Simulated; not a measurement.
# O6As4KCl, PBE with spin-orbit coupling: a self-consistent calculation at fixed positions

Program: an electronic-structure code (development build), plane waves with its own PAW datasets. The cell is a crystal's, with a point defect. It was generated, and needn't be a real material.

## Input

Lengths are in Å, energies in eV and positions fractional. Keys for the starting density, mixing and convergence are left out.

```yaml
crystal:
  lattice:
    - [5.333127, 0.029429, -0.011143]
    - [-2.641077, 4.55315, -0.003626]
    - [-0.01884, -0.017956, 8.96065]
  atoms:
    - { symbol: O, position: [0.508667, 0.025876, 0.321712] }
    - { symbol: O, position: [0.462637, 0.517215, 0.300502] }
    - { symbol: O, position: [0.003569, 0.451225, 0.318991] }
    - { symbol: O, position: [0.025549, 0.514224, 0.683988] }
    - { symbol: O, position: [0.467163, 0.506414, 0.685197] }
    - { symbol: As, position: [0.490696, 0.985143, 0.678038] }
    - { symbol: K, position: [0.981402, 0.992772, 0.504669] }
    - { symbol: Cl, position: [0.993933, 0.998689, 0.008266] }
    - { symbol: As, position: [0.356986, 0.66859, 0.213823] }
    - { symbol: O, position: [0.662397, 0.311489, 0.200032] }
    - { symbol: As, position: [0.303018, 0.64679, 0.807533] }
    - { symbol: As, position: [0.665886, 0.310264, 0.796235] }
kpoints:
  mp_grid: { grid: [4, 4, 2], shift: [0.0, 0.5, 0.0] }
magnetization:
  noncollinear: true
  spin_orbit: true
scf:
  occupations: { method: fermi_dirac }
hamiltonian:
  pseudopotentials: { kind: paw_fr }
  xc: pbe
basis:
  ecutwfc: 420
```

## Result

- Free energy: -25426.7110 eV per cell, -2118.8926 eV per atom (its zero depends on the PAW datasets)
- Energy extrapolated to zero smearing: -25426.6086 eV per cell
- Valence electrons: 112
- k-points at the start of the run: 16
- Spin: spinor wavefunctions, with every site's spin moment under 0.01 μB

Electrons near each atom are the smooth valence density's integral over a sphere (radii in Å: O 0.95, As 1.40, K 1.40, Cl 1.28). The spheres may overlap, only waves up to 11 Å⁻¹ are summed, and the values aren't ionic charges.

| Atom | Electrons |
|---|---|
| O 1 | 5.45 |
| O 2 | 6.14 |
| O 3 | 5.41 |
| O 4 | 5.80 |
| O 5 | 5.67 |
| As 6 | 15.72 |
| K 7 | 7.82 |
| Cl 8 | 6.08 |
| As 9 | 16.32 |
| O 10 | 5.18 |
| As 11 | 15.78 |
| As 12 | 15.13 |

Long-wave Fourier components of the smooth valence density, as its integral over the cell times exp(-iG·r), in electrons:

| h k l | d, Å | Re | Im |
|---|---|---|---|
| 0 0 1 | 8.960 | -5.27 | 14.8 |
| 1 0 0 | 4.628 | -26.0 | -8.88 |
| 1 -1 0 | 4.583 | -27.7 | 13.3 |
| 0 1 0 | 4.568 | -11.2 | 4.49 |
| 0 0 2 | 4.480 | -47.7 | -0.67 |
| 1 0 -1 | 4.121 | 2.80 | 4.84 |
| 1 0 1 | 4.103 | -2.98 | -6.80 |
| 1 -1 -1 | 4.083 | -6.97 | 12.5 |
| 1 -1 1 | 4.078 | 7.44 | -12.6 |
| 0 1 -1 | 4.076 | -10.6 | -1.63 |
| 0 1 1 | 4.063 | -2.60 | 3.50 |
| 1 0 -2 | 3.228 | 34.8 | 3.43 |
| 1 0 2 | 3.210 | 32.7 | 10.9 |
| 1 -1 -2 | 3.206 | 32.2 | -7.43 |

This state isn't known to be the ground state.
